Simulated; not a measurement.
# F6KRb2Bi, PBE: a self-consistent calculation at fixed positions

Program: an electronic-structure code (development build), plane waves with its own PAW datasets. The cell matches entry 1525837 of the Crystallography Open Database, at 1.004 times its volume per atom.

## Input

Lengths are in Å, energies in eV and positions fractional. Keys for the starting density, mixing and convergence are left out.

```yaml
crystal:
  lattice:
    - [0.0, 4.690981, 4.690981]
    - [4.690981, 0.0, 4.690981]
    - [4.690981, 4.690981, 0.0]
  atoms:
    - { symbol: F, position: [0.765, 0.235, 0.235] }
    - { symbol: F, position: [0.235, 0.765, 0.235] }
    - { symbol: F, position: [0.235, 0.765, 0.765] }
    - { symbol: F, position: [0.765, 0.235, 0.765] }
    - { symbol: F, position: [0.235, 0.235, 0.765] }
    - { symbol: F, position: [0.765, 0.765, 0.235] }
    - { symbol: K, position: [0.5, 0.5, 0.5] }
    - { symbol: Rb, position: [0.25, 0.25, 0.25] }
    - { symbol: Rb, position: [0.75, 0.75, 0.75] }
    - { symbol: Bi, position: [0.0, 0.0, 0.0] }
kpoints:
  mp_grid: { grid: [4, 4, 4], shift: [0.0, 0.0, 0.0] }
magnetization:
  spin_polarized: false
scf:
  occupations: { method: gaussian, width: 0.0224 }
  lower_state_search: "off"
hamiltonian:
  pseudopotentials: { kind: paw }
  xc: pbe
basis:
  ecutwfc: 420
```

## Result

- Free energy: -25328.5965 eV per cell, -2532.8597 eV per atom (its zero depends on the PAW datasets)
- Energy extrapolated to zero smearing: -25328.5965 eV per cell
- Valence electrons: 84
- k-points at the start of the run: 8
- Spin: not polarised

Electrons near each atom are the smooth valence density's integral over a sphere (radii in Å: F 0.96, K 1.40, Rb 1.40, Bi 1.40). The spheres may overlap, only waves up to 11 Å⁻¹ are summed, and the values aren't ionic charges.

| Atom | Electrons |
|---|---|
| F 1 | 6.70 |
| F 2 | 6.70 |
| F 3 | 6.70 |
| F 4 | 6.70 |
| F 5 | 6.70 |
| F 6 | 6.70 |
| K 7 | 7.95 |
| Rb 8 | 7.42 |
| Rb 9 | 7.42 |
| Bi 10 | 12.78 |

Long-wave Fourier components of the smooth valence density, as its integral over the cell times exp(-iG·r), in electrons:

| h k l | d, Å | Re | Im |
|---|---|---|---|
| 0 0 1 | 5.417 | 8.17 | 0.00 |
| 0 1 0 | 5.417 | 8.17 | 0.00 |
| 1 0 0 | 5.417 | 8.17 | 0.00 |
| 1 1 1 | 5.417 | 8.17 | 0.00 |
| 0 1 1 | 4.691 | 18.5 | 0.00 |
| 1 0 1 | 4.691 | 18.5 | 0.00 |
| 1 1 0 | 4.691 | 18.5 | 0.00 |
| 0 1 -1 | 3.317 | 12.3 | 0.00 |
| 1 0 -1 | 3.317 | 12.3 | 0.00 |
| 1 1 2 | 3.317 | 12.3 | 0.00 |
| 1 2 1 | 3.317 | 12.3 | 0.00 |
| 1 -1 0 | 3.317 | 12.3 | 0.00 |
| 2 1 1 | 3.317 | 12.3 | 0.00 |
| 0 1 2 | 2.829 | 1.61 | 0.00 |

This state isn't known to be the ground state.
